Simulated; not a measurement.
# ZrCs2Br6, a composed functional: a self-consistent calculation at fixed positions

Program: an electronic-structure code (development build), plane waves with its own PAW datasets. The cell is a known structure type with other elements put in, then strained and with its atoms displaced. It was generated, and needn't be a real material.

## Input

Lengths are in Å, energies in eV and positions fractional. Keys for the starting density, mixing and convergence are left out.

```yaml
crystal:
  lattice:
    - [0.017869, 5.608891, 5.440902]
    - [5.423328, 0.027034, 5.431738]
    - [5.493529, 5.669927, -0.043167]
  atoms:
    - { symbol: Zr, position: [0.994622, 0.009575, 0.997743] }
    - { symbol: Cs, position: [0.238106, 0.267623, 0.244389] }
    - { symbol: Cs, position: [0.742858, 0.760174, 0.741524] }
    - { symbol: Br, position: [0.754901, 0.236086, 0.23833] }
    - { symbol: Br, position: [0.231906, 0.763924, 0.225683] }
    - { symbol: Br, position: [0.243131, 0.773234, 0.766999] }
    - { symbol: Br, position: [0.778, 0.239763, 0.759547] }
    - { symbol: Br, position: [0.224024, 0.232178, 0.780494] }
    - { symbol: Br, position: [0.749885, 0.770896, 0.242356] }
kpoints:
  mp_grid: { grid: [3, 3, 3], shift: [0.0, 0.0, 0.0] }
magnetization:
  spin_polarized: false
scf:
  occupations: { method: fermi_dirac, width: 0.0118 }
  lower_state_search: "off"
hamiltonian:
  pseudopotentials: { kind: paw }
  xc: { exchange: rpbe, correlation: lyp }
basis:
  ecutwfc: 420
```

## Result

- Free energy: -32291.8587 eV per cell, -3587.9843 eV per atom (its zero depends on the PAW datasets)
- Energy extrapolated to zero smearing: -32291.8587 eV per cell
- Valence electrons: 72
- k-points at the start of the run: 14
- Spin: not polarised

Electrons near each atom are the smooth valence density's integral over a sphere (radii in Å: Zr 1.40, Cs 1.40, Br 1.40). The spheres may overlap, only waves up to 11 Å⁻¹ are summed, and the values aren't ionic charges.

| Atom | Electrons |
|---|---|
| Zr 1 | 10.07 |
| Cs 2 | 6.68 |
| Cs 3 | 6.68 |
| Br 4 | 6.17 |
| Br 5 | 6.15 |
| Br 6 | 6.17 |
| Br 7 | 6.17 |
| Br 8 | 6.20 |
| Br 9 | 6.14 |

Long-wave Fourier components of the smooth valence density, as the integral over the cell of the density times exp(-iG·r), in electrons:

| h k l | d, Å | Re | Im |
|---|---|---|---|
| 0 0 1 | 6.429 | 13.4 | 0.01 |
| 1 1 1 | 6.361 | 15.0 | -0.17 |
| 1 0 0 | 6.336 | 13.0 | 0.38 |
| 0 1 0 | 6.320 | 13.0 | -0.55 |
| 1 0 1 | 5.625 | 8.21 | -1.02 |
| 1 1 0 | 5.458 | 7.97 | -1.39 |
| 0 1 1 | 5.449 | 7.99 | 0.09 |
| 1 1 2 | 3.945 | 8.75 | 0.03 |
| 0 1 -1 | 3.929 | 8.41 | -1.90 |
| 2 1 1 | 3.905 | 8.54 | 0.10 |
| 1 -1 0 | 3.883 | 8.14 | 2.65 |
| 1 0 -1 | 3.874 | 8.31 | -1.82 |
| 1 2 1 | 3.838 | 8.40 | -0.61 |
| 1 0 2 | 3.396 | 6.25 | 0.16 |

This state isn't known to be the ground state.
